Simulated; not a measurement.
# Br2N2Hf2, r2SCAN: a self-consistent calculation at fixed positions

Program: an electronic-structure code (development build), plane waves with its own PAW datasets. The cell is strained, with displaced atoms. It was generated, and needn't be a real material.

## Input

Lengths are in Å, energies in eV and positions fractional. Keys for the starting density, mixing and convergence are left out.

```yaml
crystal:
  lattice:
    - [4.18474, -0.034826, -0.039593]
    - [-0.030126, 3.676337, 0.037121]
    - [-0.083139, 0.090111, 8.75503]
  atoms:
    - { symbol: Br, position: [0.241363, 0.254452, 0.354479] }
    - { symbol: Br, position: [0.732842, 0.727223, 0.688576] }
    - { symbol: "N", position: [0.289396, 0.201962, 0.950157] }
    - { symbol: "N", position: [0.771277, 0.704423, 0.065341] }
    - { symbol: Hf, position: [0.320504, 0.68853, 0.0682] }
    - { symbol: Hf, position: [0.718557, 0.182579, 0.890451] }
kpoints:
  mp_grid: { grid: [4, 5, 2], shift: [0.5, 0.0, 0.0] }
magnetization:
  spin_polarized: false
scf:
  occupations: { method: fermi_dirac }
  lower_state_search: "off"
hamiltonian:
  pseudopotentials: { kind: paw }
  xc: r2scan
total_charge: 2
basis:
  ecutwfc: 500
```

## Result

- Free energy: -37843.0764 eV per cell, -6307.1794 eV per atom (its zero depends on the PAW datasets)
- Energy extrapolated to zero smearing: -37842.9647 eV per cell
- Valence electrons: 74
- k-points at the start of the run: 20
- Spin: not polarised

Electrons near each atom are the smooth valence density's integral over a sphere (radii in Å: Br 1.40, N 1.02, Hf 1.40). The spheres may overlap, only waves up to 11 Å⁻¹ are summed, and the values aren't ionic charges.

| Atom | Electrons |
|---|---|
| Br 1 | 5.56 |
| Br 2 | 6.01 |
| N 3 | 5.11 |
| N 4 | 4.87 |
| Hf 5 | 24.28 |
| Hf 6 | 24.21 |

Long-wave Fourier components of the smooth valence density, as its integral over the cell times exp(-iG·r), in electrons:

| h k l | d, Å | Re | Im |
|---|---|---|---|
| 0 0 1 | 8.752 | 43.8 | 5.79 |
| 0 0 2 | 4.376 | 19.7 | 5.27 |
| 1 0 0 | 4.184 | -13.6 | 1.76 |
| 1 0 -1 | 3.803 | 12.2 | -0.38 |
| 1 0 1 | 3.748 | -34.3 | -0.48 |
| 0 1 0 | 3.675 | 0.10 | 0.29 |
| 0 1 1 | 3.413 | 14.5 | 11.4 |
| 0 1 -1 | 3.365 | -14.7 | -5.02 |
| 1 0 -2 | 3.053 | 13.8 | -10.7 |
| 1 0 2 | 2.996 | -25.5 | -7.00 |
| 0 0 3 | 2.917 | 4.75 | -3.89 |
| 0 1 2 | 2.843 | 32.5 | 18.6 |
| 0 1 -2 | 2.787 | -36.5 | -7.25 |
| 1 -1 0 | 2.784 | -16.6 | 13.0 |

This state isn't known to be the ground state.
